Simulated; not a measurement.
# Zn6P4, r2SCAN: a self-consistent calculation at fixed positions

Program: an electronic-structure code (development build), plane waves with its own PAW datasets. The cell is strained, with displaced atoms. It was generated, and needn't be a real material.

## Input

Lengths are in Å, energies in eV and positions fractional. Keys for the starting density, mixing and convergence are left out.

```yaml
crystal:
  lattice:
    - [5.707237, -0.004051, -0.001432]
    - [-0.004051, 5.716208, -0.004311]
    - [-0.001432, -0.004311, 5.740741]
  atoms:
    - { symbol: Zn, position: [0.964859, 0.468813, 0.501033] }
    - { symbol: Zn, position: [0.955136, 0.508332, 0.971919] }
    - { symbol: Zn, position: [0.53691, 0.981479, 0.49935] }
    - { symbol: Zn, position: [0.996508, 0.004913, 0.493812] }
    - { symbol: Zn, position: [0.474206, 0.984505, 0.995833] }
    - { symbol: Zn, position: [0.491385, 0.467138, 0.034559] }
    - { symbol: P, position: [0.237338, 0.246098, 0.267461] }
    - { symbol: P, position: [0.177729, 0.750435, 0.721138] }
    - { symbol: P, position: [0.70813, 0.71145, 0.28069] }
    - { symbol: P, position: [0.801502, 0.242763, 0.766841] }
kpoints:
  mp_grid: { grid: [3, 3, 3], shift: [0.0, 0.0, 0.5] }
magnetization:
  spin_polarized: false
scf:
  occupations: { method: fermi_dirac }
  lower_state_search: "off"
hamiltonian:
  pseudopotentials: { kind: paw }
  xc: r2scan
basis:
  ecutwfc: 500
```

## Result

- Free energy: -22989.6419 eV per cell, -2298.9642 eV per atom (its zero depends on the PAW datasets)
- Energy extrapolated to zero smearing: -22989.6267 eV per cell
- Valence electrons: 92
- k-points at the start of the run: 14
- Spin: not polarised

Electrons near each atom are the smooth valence density's integral over a sphere (radii in Å: Zn 1.40, P 1.39). The spheres may overlap, only waves up to 11 Å⁻¹ are summed, and the values aren't ionic charges.

| Atom | Electrons |
|---|---|
| Zn 1 | 11.66 |
| Zn 2 | 11.54 |
| Zn 3 | 11.29 |
| Zn 4 | 11.61 |
| Zn 5 | 11.07 |
| Zn 6 | 11.27 |
| P 7 | 4.61 |
| P 8 | 4.63 |
| P 9 | 4.74 |
| P 10 | 4.87 |

Long-wave Fourier components of the smooth valence density, as its integral over the cell times exp(-iG·r), in electrons:

| h k l | d, Å | Re | Im |
|---|---|---|---|
| 0 0 1 | 5.741 | -1.90 | -0.50 |
| 0 1 0 | 5.716 | -0.34 | -1.83 |
| 1 0 0 | 5.707 | 2.02 | 5.68 |
| 0 1 -1 | 4.054 | -17.9 | -1.31 |
| 1 0 -1 | 4.048 | -18.4 | -9.28 |
| 0 1 1 | 4.048 | -19.1 | 0.32 |
| 1 0 1 | 4.046 | -20.1 | 2.55 |
| 1 -1 0 | 4.042 | -17.5 | -1.74 |
| 1 1 0 | 4.036 | -17.9 | -6.26 |
| 1 -1 1 | 3.306 | -0.05 | -20.1 |
| 1 1 -1 | 3.304 | 0.44 | -3.57 |
| 1 -1 -1 | 3.304 | -1.30 | 4.49 |
| 1 1 1 | 3.299 | -0.86 | 4.70 |
| 0 0 2 | 2.870 | 41.8 | 1.08 |

This state isn't known to be the ground state.
